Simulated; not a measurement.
# TeAs, a composed functional: a self-consistent calculation at fixed positions

Program: an electronic-structure code (development build), plane waves with its own PAW datasets. The cell is a known structure type with other elements put in, at an estimated volume. It was generated, and needn't be a real material.

## Input

Lengths are in Å, energies in eV and positions fractional. Keys for the starting density, mixing and convergence are left out.

```yaml
crystal:
  lattice:
    - [0.0, 3.03539, 3.03539]
    - [3.03539, 0.0, 3.03539]
    - [3.03539, 3.03539, 0.0]
  atoms:
    - { symbol: Te, position: [0.5, 0.5, 0.5] }
    - { symbol: As, position: [0.0, 0.0, 0.0] }
kpoints:
  mp_grid: { grid: [3, 3, 3], shift: [0, 0, 0] }
magnetization:
  spin_polarized: false
scf:
  occupations: { method: fermi_dirac }
hamiltonian:
  pseudopotentials: { kind: paw }
  xc: { exchange: pbe, correlation: pbe, exx: { coeff: 0.384 } }
basis:
  ecutwfc: 420
```

## Result

The hybrid ran on the mesh above. Its free energy and density were then corrected to a 5×5×5 mesh, by adding the change that a PBE run showed between the two meshes.

- Free energy: -11842.4775 eV per cell, -5921.2388 eV per atom (its zero depends on the PAW datasets)
- Valence electrons: 31
- k-points at the start of the run: 4
- Spin: not polarised

Electrons near each atom are the smooth valence density's integral over a sphere (radii in Å: Te 1.40, As 1.40). The spheres may overlap, only waves up to 11 Å⁻¹ are summed, and the values aren't ionic charges.

| Atom | Electrons |
|---|---|
| Te 1 | 13.91 |
| As 2 | 13.65 |

Long-wave Fourier components of the smooth valence density, as its integral over the cell times exp(-iG·r), in electrons:

| h k l | d, Å | Re | Im |
|---|---|---|---|
| 0 1 0 | 3.505 | 0.38 | 0.00 |
| 1 0 0 | 3.505 | 0.38 | 0.00 |
| 0 0 1 | 3.505 | 0.38 | 0.00 |
| 1 1 1 | 3.505 | 0.38 | 0.00 |
| 0 1 1 | 3.035 | 19.4 | 0.00 |
| 1 0 1 | 3.035 | 19.4 | 0.00 |
| 1 1 0 | 3.035 | 19.4 | 0.00 |
| 1 -1 0 | 2.146 | 14.1 | 0.00 |
| 0 1 -1 | 2.146 | 14.1 | 0.00 |
| 1 0 -1 | 2.146 | 14.1 | 0.00 |
| 1 2 1 | 2.146 | 14.1 | 0.00 |
| 2 1 1 | 2.146 | 14.1 | 0.00 |
| 1 1 2 | 2.146 | 14.1 | 0.00 |
| 1 -1 1 | 1.830 | 1.21 | 0.00 |

A later search on this cell and these settings reached a state 20 meV per atom lower, so the state above isn't the ground state.
